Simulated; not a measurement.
# Au2NiNd, PBE: a self-consistent calculation at fixed positions

Program: an electronic-structure code (development build), plane waves with its own PAW datasets. The cell is a known structure type with other elements put in, then strained and with its atoms displaced. It was generated, and needn't be a real material.

## Input

Lengths are in Å, energies in eV and positions fractional. Keys for the starting density, mixing and convergence are left out.

```yaml
crystal:
  lattice:
    - [0.013229, 3.248434, 3.329623]
    - [3.297815, 0.11794, 3.224912]
    - [3.410533, 3.256441, 0.005222]
  atoms:
    - { symbol: Au, position: [0.298101, 0.250351, 0.208298] }
    - { symbol: Au, position: [0.683126, 0.739013, 0.768369] }
    - { symbol: Ni, position: [0.951456, 0.024933, 0.026062] }
    - { symbol: Nd, position: [0.462243, 0.453548, 0.525073] }
kpoints:
  mp_grid: { grid: [5, 5, 5], shift: [0.0, 0.0, 0.0] }
magnetization:
  spin_polarized: false
scf:
  occupations: { method: fermi_dirac }
  lower_state_search: "off"
hamiltonian:
  pseudopotentials: { kind: paw }
  xc: pbe
basis:
  ecutwfc: 420
```

## Result

- Free energy: -39468.0706 eV per cell, -9867.0176 eV per atom (its zero depends on the PAW datasets)
- Energy extrapolated to zero smearing: -39467.8026 eV per cell
- Valence electrons: 70
- k-points at the start of the run: 63
- Spin: not polarised

Electrons near each atom are the smooth valence density's integral over a sphere (radii in Å: Au 1.40, Ni 1.38, Nd 1.40). The spheres may overlap, only waves up to 11 Å⁻¹ are summed, and the values aren't ionic charges.

| Atom | Electrons |
|---|---|
| Au 1 | 18.10 |
| Au 2 | 18.10 |
| Ni 3 | 17.54 |
| Nd 4 | 11.89 |

Long-wave Fourier components of the smooth valence density, as its integral over the cell times exp(-iG·r), in electrons:

| h k l | d, Å | Re | Im |
|---|---|---|---|
| 1 1 1 | 3.830 | 12.8 | -2.39 |
| 0 0 1 | 3.816 | 11.7 | -0.73 |
| 1 0 0 | 3.807 | -3.73 | 1.95 |
| 0 1 0 | 3.647 | 5.87 | -4.69 |
| 0 1 1 | 3.345 | -4.17 | -6.20 |
| 1 1 0 | 3.272 | -2.80 | 3.65 |
| 1 0 1 | 3.190 | -3.15 | -0.67 |
| 1 0 -1 | 2.376 | 30.3 | 6.91 |
| 1 1 2 | 2.355 | 33.4 | 3.08 |
| 2 1 1 | 2.325 | 29.3 | 9.16 |
| 1 2 1 | 2.303 | 31.4 | 3.95 |
| 1 -1 0 | 2.264 | 30.6 | 5.33 |
| 0 1 -1 | 2.245 | 31.5 | 1.17 |
| 0 1 2 | 2.037 | 1.40 | -5.76 |

This state isn't known to be the ground state.
